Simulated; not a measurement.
# Tl3AsSe3, a composed functional: a self-consistent calculation at fixed positions

Program: an electronic-structure code (development build), plane waves with its own PAW datasets. The cell is a known structure type with other elements put in, at an estimated volume. It was generated, and needn't be a real material.

## Input

Lengths are in Å, energies in eV and positions fractional. Keys for the starting density, mixing and convergence are left out.

```yaml
crystal:
  lattice:
    - [6.156151, 0.0, 0.0]
    - [-1.683433, 5.921504, 0.0]
    - [-1.683433, -2.228727, 5.486076]
  atoms:
    - { symbol: Tl, position: [0.9957, 0.9957, 0.6088] }
    - { symbol: Tl, position: [0.6088, 0.9957, 0.9957] }
    - { symbol: Tl, position: [0.9957, 0.6088, 0.9957] }
    - { symbol: As, position: [0.4458, 0.4458, 0.4458] }
    - { symbol: Se, position: [0.431, 0.431, 0.067] }
    - { symbol: Se, position: [0.067, 0.431, 0.431] }
    - { symbol: Se, position: [0.431, 0.067, 0.431] }
kpoints:
  mp_grid: { grid: [4, 4, 4], shift: [0.0, 0.0, 0.0] }
magnetization:
  spin_polarized: false
scf:
  occupations: { method: tetrahedron }
  lower_state_search: "off"
hamiltonian:
  pseudopotentials: { kind: paw }
  xc: { exchange: r2scan, correlation: pbe }
basis:
  ecutwfc: 500
```

## Result

- Free energy: -55669.5896 eV per cell, -7952.7985 eV per atom (its zero depends on the PAW datasets)
- Valence electrons: 102
- k-points at the start of the run: 13
- Spin: not polarised

Electrons near each atom are the smooth valence density's integral over a sphere (radii in Å: Tl 1.40, As 1.40, Se 1.40). The spheres may overlap, only waves up to 11 Å⁻¹ are summed, and the values aren't ionic charges.

| Atom | Electrons |
|---|---|
| Tl 1 | 11.16 |
| Tl 2 | 11.16 |
| Tl 3 | 11.16 |
| As 4 | 14.32 |
| Se 5 | 15.12 |
| Se 6 | 15.12 |
| Se 7 | 15.12 |

Long-wave Fourier components of the smooth valence density, as its integral over the cell times exp(-iG·r), in electrons:

| h k l | d, Å | Re | Im |
|---|---|---|---|
| 0 1 0 | 5.486 | -12.2 | -14.7 |
| 0 0 1 | 5.486 | -12.2 | -14.7 |
| 1 0 0 | 5.486 | -12.2 | -14.7 |
| 1 -1 0 | 4.912 | 3.16 | 0.00 |
| 0 1 -1 | 4.912 | 3.16 | 0.00 |
| 1 0 -1 | 4.912 | 3.16 | 0.00 |
| 1 1 -1 | 3.660 | -3.75 | 2.96 |
| 1 -1 1 | 3.660 | -3.75 | 2.96 |
| 1 -1 -1 | 3.660 | -3.75 | -2.96 |
| 1 1 0 | 3.307 | -12.0 | 24.8 |
| 0 1 1 | 3.307 | -12.0 | 24.8 |
| 1 0 1 | 3.307 | -12.0 | 24.8 |
| 0 2 -1 | 2.935 | -16.3 | 1.88 |
| 1 -2 0 | 2.935 | -16.3 | -1.88 |

This state isn't known to be the ground state.
